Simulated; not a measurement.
# B6, r2SCAN: a self-consistent calculation at fixed positions

Program: an electronic-structure code (development build), plane waves with its own PAW datasets. The cell is a crystal's, with a point defect. It was generated, and needn't be a real material.

## Input

Lengths are in Å, energies in eV and positions fractional. Keys for the starting density, mixing and convergence are left out.

```yaml
crystal:
  lattice:
    - [4.077749, 0.062719, -0.003393]
    - [0.062719, 4.03643, 0.010537]
    - [-0.003393, 0.010537, 4.075084]
  atoms:
    - { symbol: B, position: [0.200126, 0.481515, 0.47578] }
    - { symbol: B, position: [0.50405, 0.18687, 0.491365] }
    - { symbol: B, position: [0.794718, 0.46735, 0.532501] }
    - { symbol: B, position: [0.517718, 0.805387, 0.478253] }
    - { symbol: B, position: [0.49614, 0.50885, 0.210863] }
    - { symbol: B, position: [0.462761, 0.514874, 0.811282] }
kpoints:
  mp_grid: { grid: [5, 5, 5], shift: [0.0, 0.0, 0.0] }
magnetization:
  spin_polarized: false
scf:
  occupations: { method: fermi_dirac }
  lower_state_search: "off"
hamiltonian:
  pseudopotentials: { kind: paw }
  xc: r2scan
basis:
  ecutwfc: 500
```

## Result

- Free energy: -935.5569 eV per cell, -155.9262 eV per atom (its zero depends on the PAW datasets)
- Energy extrapolated to zero smearing: -935.5056 eV per cell
- Valence electrons: 18
- k-points at the start of the run: 63
- Spin: not polarised

Electrons near each atom are the smooth valence density's integral over a sphere (radii in Å: B 1.15). The spheres may overlap, only waves up to 11 Å⁻¹ are summed, and the values aren't ionic charges.

| Atom | Electrons |
|---|---|
| B 1 | 3.52 |
| B 2 | 3.68 |
| B 3 | 3.44 |
| B 4 | 3.60 |
| B 5 | 3.73 |
| B 6 | 3.32 |

Long-wave Fourier components of the smooth valence density, as its integral over the cell times exp(-iG·r), in electrons:

| h k l | d, Å | Re | Im |
|---|---|---|---|
| 1 0 0 | 4.076 | -6.68 | -0.21 |
| 0 0 1 | 4.075 | -6.56 | -0.42 |
| 0 1 0 | 4.035 | -6.24 | -0.30 |
| 1 1 0 | 2.913 | 0.90 | 0.09 |
| 1 0 -1 | 2.885 | 1.32 | -0.74 |
| 1 0 1 | 2.879 | 0.90 | 0.13 |
| 0 1 1 | 2.875 | 0.83 | 0.45 |
| 0 1 -1 | 2.860 | 0.63 | 0.52 |
| 1 -1 0 | 2.824 | 0.84 | 0.74 |
| 1 1 1 | 2.373 | 1.85 | 0.07 |
| 1 1 -1 | 2.367 | 1.66 | 0.04 |
| 1 -1 -1 | 2.327 | 1.46 | 0.11 |
| 1 -1 1 | 2.316 | 1.84 | -0.14 |
| 2 0 0 | 2.038 | 1.53 | 0.09 |

This state isn't known to be the ground state.
